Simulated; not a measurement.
# GeBaAg2Se4, a composed functional: a self-consistent calculation at fixed positions

Program: an electronic-structure code (development build), plane waves with its own PAW datasets. The cell is strained, with displaced atoms. It was generated, and needn't be a real material.

## Input

Lengths are in Å, energies in eV and positions fractional. Keys for the starting density, mixing and convergence are left out.

```yaml
crystal:
  lattice:
    - [-3.522578, 3.692147, 4.263565]
    - [3.542145, -3.572839, 4.175302]
    - [3.565885, 3.614923, -4.158569]
  atoms:
    - { symbol: Ge, position: [0.503015, 0.512585, 0.013969] }
    - { symbol: Ba, position: [0.006726, 0.008014, 0.00907] }
    - { symbol: Ag, position: [0.719476, 0.222686, 0.500836] }
    - { symbol: Ag, position: [0.293934, 0.779081, 0.486741] }
    - { symbol: Se, position: [0.837241, 0.871611, 0.393175] }
    - { symbol: Se, position: [0.471374, 0.470861, 0.625302] }
    - { symbol: Se, position: [0.150632, 0.521884, 0.002408] }
    - { symbol: Se, position: [0.513445, 0.136606, 0.979762] }
kpoints:
  mp_grid: { grid: [3, 4, 4], shift: [0.5, 0.5, 0.5] }
magnetization:
  spin_polarized: false
scf:
  occupations: { method: methfessel_paxton, width: 0.1313 }
  lower_state_search: "off"
hamiltonian:
  pseudopotentials: { kind: paw }
  xc: { exchange: { rpbe: 0.46, slater: 0.54 }, correlation: lyp }
basis:
  ecutwfc: 420
```

## Result

- Free energy: -46664.1622 eV per cell, -5833.0203 eV per atom (its zero depends on the PAW datasets)
- Energy extrapolated to zero smearing: -46664.1622 eV per cell
- Valence electrons: 126
- k-points at the start of the run: 24
- Spin: not polarised

Electrons near each atom are the smooth valence density's integral over a sphere (radii in Å: Ge 1.40, Ba 1.40, Ag 1.40, Se 1.40). The spheres may overlap, only waves up to 11 Å⁻¹ are summed, and the values aren't ionic charges.

| Atom | Electrons |
|---|---|
| Ge 1 | 13.16 |
| Ba 2 | 7.29 |
| Ag 3 | 18.03 |
| Ag 4 | 18.00 |
| Se 5 | 15.09 |
| Se 6 | 15.05 |
| Se 7 | 15.11 |
| Se 8 | 15.04 |

Long-wave Fourier components of the smooth valence density, as the integral over the cell of the density times exp(-iG·r), in electrons:

| h k l | d, Å | Re | Im |
|---|---|---|---|
| 1 0 0 | 5.602 | -25.4 | -0.48 |
| 0 1 0 | 5.447 | -8.26 | -0.54 |
| 0 1 -1 | 5.446 | -24.8 | -0.05 |
| 1 0 -1 | 5.424 | -6.80 | -3.05 |
| 0 0 1 | 5.124 | -7.25 | 0.06 |
| 1 -1 0 | 5.064 | -6.26 | 5.19 |
| 1 1 -1 | 4.218 | -33.5 | 1.10 |
| 1 -1 1 | 3.652 | 11.6 | -1.82 |
| 1 -1 -1 | 3.554 | 5.29 | -2.19 |
| 1 1 0 | 3.294 | 34.2 | 32.3 |
| 2 0 -1 | 3.268 | 37.6 | -38.5 |
| 1 1 -2 | 3.220 | 33.0 | 34.4 |
| 0 2 -1 | 3.215 | 34.7 | -35.6 |
| 1 0 1 | 3.073 | 4.45 | -26.3 |

This state isn't known to be the ground state.
